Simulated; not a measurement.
# Nd2Ni2Mg10, PBE: a self-consistent calculation at fixed positions

Program: an electronic-structure code (development build), plane waves with its own PAW datasets. The cell is strained, with displaced atoms. It was generated, and needn't be a real material.

## Input

Lengths are in Å, energies in eV and positions fractional. Keys for the starting density, mixing and convergence are left out.

```yaml
crystal:
  lattice:
    - [4.44466, 0.026769, 0.033638]
    - [2.192505, -4.702123, 0.053226]
    - [-0.10351, 0.100549, -13.856029]
  atoms:
    - { symbol: Nd, position: [0.590631, 0.755777, 0.752368] }
    - { symbol: Nd, position: [0.396538, 0.19789, 0.246554] }
    - { symbol: Ni, position: [0.360351, 0.324007, 0.748676] }
    - { symbol: Ni, position: [0.703966, 0.655101, 0.234112] }
    - { symbol: Mg, position: [0.916727, 0.219698, 0.857178] }
    - { symbol: Mg, position: [0.09588, 0.875077, 0.3617] }
    - { symbol: Mg, position: [0.105534, 0.821729, 0.143919] }
    - { symbol: Mg, position: [0.934163, 0.152122, 0.63557] }
    - { symbol: Mg, position: [0.220552, 0.562914, 0.908019] }
    - { symbol: Mg, position: [0.844173, 0.355059, 0.419487] }
    - { symbol: Mg, position: [0.789936, 0.413477, 0.071374] }
    - { symbol: Mg, position: [0.192324, 0.609749, 0.585795] }
    - { symbol: Mg, position: [0.556028, 0.9795, 0.998911] }
    - { symbol: Mg, position: [0.459451, 0.034025, 0.494762] }
kpoints:
  mp_grid: { grid: [5, 4, 2], shift: [0.5, 0.0, 0.0] }
magnetization:
  spin_polarized: false
scf:
  occupations: { method: fermi_dirac }
  lower_state_search: "off"
hamiltonian:
  pseudopotentials: { kind: paw }
  xc: pbe
basis:
  ecutwfc: 420
```

## Result

- Free energy: -45576.1397 eV per cell, -3255.4386 eV per atom (its zero depends on the PAW datasets)
- Energy extrapolated to zero smearing: -45575.4766 eV per cell
- Valence electrons: 164
- k-points at the start of the run: 22
- Spin: not polarised

Electrons near each atom are the smooth valence density's integral over a sphere (radii in Å: Nd 1.40, Ni 1.38, Mg 1.40). The spheres may overlap, only waves up to 11 Å⁻¹ are summed, and the values aren't ionic charges.

| Atom | Electrons |
|---|---|
| Nd 1 | 11.65 |
| Nd 2 | 11.66 |
| Ni 3 | 17.63 |
| Ni 4 | 17.57 |
| Mg 5 | 9.09 |
| Mg 6 | 9.08 |
| Mg 7 | 9.08 |
| Mg 8 | 9.05 |
| Mg 9 | 9.08 |
| Mg 10 | 9.04 |
| Mg 11 | 9.03 |
| Mg 12 | 9.02 |
| Mg 13 | 8.91 |
| Mg 14 | 8.99 |

Long-wave Fourier components of the smooth valence density, as its integral over the cell times exp(-iG·r), in electrons:

| h k l | d, Å | Re | Im |
|---|---|---|---|
| 0 0 1 | 13.854 | 1.56 | 1.07 |
| 0 0 2 | 6.927 | -27.5 | -2.18 |
| 0 1 0 | 4.715 | -6.56 | -5.31 |
| 0 0 3 | 4.618 | -5.88 | -0.75 |
| 0 1 -1 | 4.484 | -28.0 | 10.1 |
| 0 1 1 | 4.443 | 13.4 | -1.25 |
| 1 0 0 | 4.040 | -5.93 | -0.14 |
| 1 1 0 | 4.001 | -7.67 | -3.79 |
| 0 1 -2 | 3.925 | 4.17 | -3.46 |
| 1 0 -1 | 3.886 | -22.5 | 12.9 |
| 0 1 2 | 3.870 | 20.4 | -0.88 |
| 1 0 1 | 3.870 | 13.5 | 2.09 |
| 1 1 -1 | 3.864 | 13.5 | -2.77 |
| 1 1 1 | 3.823 | -20.9 | 4.32 |

This state isn't known to be the ground state.
